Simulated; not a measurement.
# Mg2Cs4S8, a composed functional: a self-consistent calculation at fixed positions

Program: an electronic-structure code (development build), plane waves with its own PAW datasets. The cell is a known structure type with other elements put in, at an estimated volume. It was generated, and needn't be a real material.

## Input

Lengths are in Å, energies in eV and positions fractional. Keys for the starting density, mixing and convergence are left out.

```yaml
crystal:
  lattice:
    - [0.0, 5.751539, 5.751539]
    - [5.751539, 0.0, 5.751539]
    - [5.751539, 5.751539, 0.0]
  atoms:
    - { symbol: Mg, position: [0.0, 0.0, 0.0] }
    - { symbol: Mg, position: [0.25, 0.25, 0.25] }
    - { symbol: Cs, position: [0.625, 0.625, 0.625] }
    - { symbol: Cs, position: [0.125, 0.625, 0.625] }
    - { symbol: Cs, position: [0.625, 0.625, 0.125] }
    - { symbol: Cs, position: [0.625, 0.125, 0.625] }
    - { symbol: S, position: [0.384, 0.384, 0.384] }
    - { symbol: S, position: [0.402, 0.866, 0.866] }
    - { symbol: S, position: [0.384, 0.384, 0.848] }
    - { symbol: S, position: [0.866, 0.402, 0.866] }
    - { symbol: S, position: [0.848, 0.384, 0.384] }
    - { symbol: S, position: [0.866, 0.866, 0.866] }
    - { symbol: S, position: [0.384, 0.848, 0.384] }
    - { symbol: S, position: [0.866, 0.866, 0.402] }
kpoints:
  mp_grid: { grid: [3, 3, 3], shift: [0.0, 0.0, 0.0] }
magnetization:
  spin_polarized: false
scf:
  occupations: { method: fermi_dirac, width: 0.0557 }
  lower_state_search: "off"
hamiltonian:
  pseudopotentials: { kind: paw }
  xc: { exchange: rpw86, correlation: lda }
basis:
  ecutwfc: 420
```

## Result

- Free energy: -34503.9441 eV per cell, -2464.5674 eV per atom (its zero depends on the PAW datasets)
- Energy extrapolated to zero smearing: -34503.8254 eV per cell
- Valence electrons: 104
- k-points at the start of the run: 4
- Spin: not polarised

Electrons near each atom are the smooth valence density's integral over a sphere (radii in Å: Mg 1.40, Cs 1.40, S 1.32). The spheres may overlap, only waves up to 11 Å⁻¹ are summed, and the values aren't ionic charges.

| Atom | Electrons |
|---|---|
| Mg 1 | 8.72 |
| Mg 2 | 8.72 |
| Cs 3 | 6.86 |
| Cs 4 | 6.86 |
| Cs 5 | 6.86 |
| Cs 6 | 6.86 |
| S 7 | 5.30 |
| S 8 | 5.30 |
| S 9 | 5.30 |
| S 10 | 5.30 |
| S 11 | 5.30 |
| S 12 | 5.30 |
| S 13 | 5.30 |
| S 14 | 5.30 |

Long-wave Fourier components of the smooth valence density, as its integral over the cell times exp(-iG·r), in electrons:

| h k l | d, Å | Re | Im |
|---|---|---|---|
| 0 0 1 | 6.641 | -3.35 | 3.35 |
| 0 1 0 | 6.641 | -3.35 | 3.35 |
| 1 0 0 | 6.641 | -3.35 | 3.35 |
| 1 1 1 | 6.641 | -3.35 | -3.35 |
| 0 1 -1 | 4.067 | 16.1 | 0.00 |
| 1 0 -1 | 4.067 | 16.1 | 0.00 |
| 1 1 2 | 4.067 | 16.1 | 0.00 |
| 1 2 1 | 4.067 | 16.1 | 0.00 |
| 1 -1 0 | 4.067 | 16.1 | 0.00 |
| 2 1 1 | 4.067 | 16.1 | 0.00 |
| 0 2 1 | 3.468 | 12.4 | 12.4 |
| 1 1 -1 | 3.468 | 12.4 | -12.4 |
| 2 0 1 | 3.468 | 12.4 | 12.4 |
| 0 1 2 | 3.468 | 12.4 | 12.4 |

This state isn't known to be the ground state.
